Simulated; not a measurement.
# Ru8Ge4Rb2, a composed functional +U: a self-consistent calculation at fixed positions

Program: an electronic-structure code (development build), plane waves with its own PAW datasets. The cell is a known structure type with other elements put in, at an estimated volume. It was generated, and needn't be a real material.

## Input

Lengths are in Å, energies in eV and positions fractional. Keys for the starting density, mixing and convergence are left out.

```yaml
crystal:
  lattice:
    - [-4.13072082, 4.13072082, 3.86828701]
    - [4.13072082, -4.13072082, 3.86828701]
    - [4.13072082, 4.13072082, -3.86828701]
  atoms:
    - { symbol: Ru, position: [0.98644, 0.48644, 0.80394] }
    - { symbol: Ru, position: [0.48644, 0.6825, 0.5] }
    - { symbol: Ru, position: [0.6825, 0.1825, 0.19606] }
    - { symbol: Ru, position: [0.1825, 0.98644, 0.5] }
    - { symbol: Ru, position: [0.51356, 0.3175, 0.5] }
    - { symbol: Ru, position: [0.01356, 0.51356, 0.19606] }
    - { symbol: Ru, position: [0.8175, 0.01356, 0.5] }
    - { symbol: Ru, position: [0.3175, 0.8175, 0.80394] }
    - { symbol: Ge, position: [0.641, 0.141, 0.782] }
    - { symbol: Ge, position: [0.141, 0.359, 0.5] }
    - { symbol: Ge, position: [0.359, 0.859, 0.218] }
    - { symbol: Ge, position: [0.859, 0.641, 0.5] }
    - { symbol: Rb, position: [0.25, 0.25, 0.0] }
    - { symbol: Rb, position: [0.75, 0.75, 0.0] }
kpoints:
  mp_grid: { grid: [3, 3, 3], shift: [0.0, 0.0, 0.0] }
magnetization:
  spin_polarized: false
scf:
  occupations: { method: fermi_dirac }
  lower_state_search: "off"
hamiltonian:
  pseudopotentials: { kind: paw }
  xc: { exchange: r2scan, correlation: pbesol }
  hubbard: { projectors: atomic, sites: [{ species: Ru, l: d, u_eff: 1.09 }] }
basis:
  ecutwfc: 500
```

## Result

- Free energy: -70977.8331 eV per cell, -5069.8452 eV per atom (its zero depends on the PAW datasets)
- Energy extrapolated to zero smearing: -70977.6337 eV per cell
- Valence electrons: 202
- k-points at the start of the run: 6
- Spin: not polarised

Electrons near each atom are the smooth valence density's integral over a sphere (radii in Å: Ru 1.40, Ge 1.40, Rb 1.40). The spheres may overlap, only waves up to 11 Å⁻¹ are summed, and the values aren't ionic charges.

| Atom | Electrons |
|---|---|
| Ru 1 | 15.14 |
| Ru 2 | 15.14 |
| Ru 3 | 15.14 |
| Ru 4 | 15.14 |
| Ru 5 | 15.14 |
| Ru 6 | 15.14 |
| Ru 7 | 15.14 |
| Ru 8 | 15.14 |
| Ge 9 | 13.04 |
| Ge 10 | 13.04 |
| Ge 11 | 13.04 |
| Ge 12 | 13.04 |
| Rb 13 | 7.60 |
| Rb 14 | 7.60 |

Eigenvalues of the Hubbard occupation matrices (for one spin):

- Ru 1 4d: 0.77 0.78 0.80 0.82 0.90
- Ru 2 4d: 0.77 0.78 0.80 0.82 0.90
- Ru 3 4d: 0.77 0.78 0.80 0.82 0.90
- Ru 4 4d: 0.77 0.78 0.80 0.82 0.90
- Ru 5 4d: 0.77 0.78 0.80 0.82 0.90
- Ru 6 4d: 0.77 0.78 0.80 0.82 0.90
- Ru 7 4d: 0.77 0.78 0.80 0.82 0.90
- Ru 8 4d: 0.77 0.78 0.80 0.82 0.90

Long-wave Fourier components of the smooth valence density, as its integral over the cell times exp(-iG·r), in electrons:

| h k l | d, Å | Re | Im |
|---|---|---|---|
| 0 0 1 | 5.842 | -42.8 | 0.00 |
| 1 -1 0 | 5.842 | -42.8 | 0.00 |
| 1 -1 1 | 4.131 | -29.8 | 0.00 |
| 1 -1 -1 | 4.131 | -29.8 | 0.00 |
| 1 1 -1 | 3.868 | -12.9 | 0.00 |
| 0 1 1 | 3.334 | -1.98 | 0.00 |
| 0 1 -2 | 3.334 | 1.98 | 0.00 |
| 1 0 1 | 3.334 | 1.98 | 0.00 |
| 1 0 -2 | 3.334 | -1.98 | 0.00 |
| 1 -2 0 | 3.334 | 1.98 | 0.00 |
| 1 -2 1 | 3.334 | -1.98 | 0.00 |
| 2 -1 0 | 3.334 | -1.98 | 0.00 |
| 2 -1 -1 | 3.334 | 1.98 | 0.00 |
| 0 2 -1 | 3.225 | -11.8 | 0.00 |

This state isn't known to be the ground state.
